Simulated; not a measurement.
# SrSn2Ag2, r2SCAN: a self-consistent calculation at fixed positions

Program: an electronic-structure code (development build), plane waves with its own PAW datasets. The cell matches entry 7209363 of the Crystallography Open Database, at 0.984 times its volume per atom.

## Input

Lengths are in Å, energies in eV and positions fractional. Keys for the starting density, mixing and convergence are left out.

```yaml
crystal:
  lattice:
    - [-2.32235067, 2.32235067, 5.8332277]
    - [2.32235067, -2.32235067, 5.8332277]
    - [2.32235067, 2.32235067, -5.8332277]
  atoms:
    - { symbol: Sr, position: [0.0, 0.0, 0.0] }
    - { symbol: Sn, position: [0.381, 0.381, 0.0] }
    - { symbol: Sn, position: [0.619, 0.619, 0.0] }
    - { symbol: Ag, position: [0.75, 0.25, 0.5] }
    - { symbol: Ag, position: [0.25, 0.75, 0.5] }
kpoints:
  mp_grid: { grid: [4, 4, 6], shift: [0.0, 0.0, 0.5] }
magnetization:
  spin_polarized: false
scf:
  occupations: { method: cold, width: 0.0117 }
  lower_state_search: "off"
hamiltonian:
  pseudopotentials: { kind: paw }
  xc: r2scan
basis:
  ecutwfc: 500
```

## Result

- Free energy: -30842.2149 eV per cell, -6168.4430 eV per atom (its zero depends on the PAW datasets)
- Energy extrapolated to zero smearing: -30842.2149 eV per cell
- Valence electrons: 76
- k-points at the start of the run: 30
- Spin: not polarised

Electrons near each atom are the smooth valence density's integral over a sphere (radii in Å: Sr 1.40, Sn 1.40, Ag 1.40). The spheres may overlap, only waves up to 11 Å⁻¹ are summed, and the values aren't ionic charges.

| Atom | Electrons |
|---|---|
| Sr 1 | 7.99 |
| Sn 2 | 12.37 |
| Sn 3 | 12.37 |
| Ag 4 | 18.12 |
| Ag 5 | 18.12 |

Long-wave Fourier components of the smooth valence density, as its integral over the cell times exp(-iG·r), in electrons:

| h k l | d, Å | Re | Im |
|---|---|---|---|
| 1 1 -1 | 5.833 | -24.3 | 0.00 |
| 0 1 0 | 4.315 | -8.95 | 0.00 |
| 0 1 -1 | 4.315 | -8.96 | 0.00 |
| 1 0 0 | 4.315 | -8.95 | 0.00 |
| 1 0 -1 | 4.315 | -8.96 | 0.00 |
| 1 -1 0 | 3.284 | -4.30 | 0.00 |
| 0 0 1 | 3.284 | -4.32 | 0.00 |
| 1 2 -1 | 2.982 | 14.6 | 0.00 |
| 1 2 -2 | 2.982 | 14.6 | 0.00 |
| 2 1 -2 | 2.982 | 14.6 | 0.00 |
| 2 1 -1 | 2.982 | 14.6 | 0.00 |
| 2 2 -2 | 2.917 | 13.4 | 0.00 |
| 0 2 -1 | 2.862 | 29.9 | 0.00 |
| 1 1 0 | 2.862 | 29.9 | 0.00 |

This state isn't known to be the ground state.
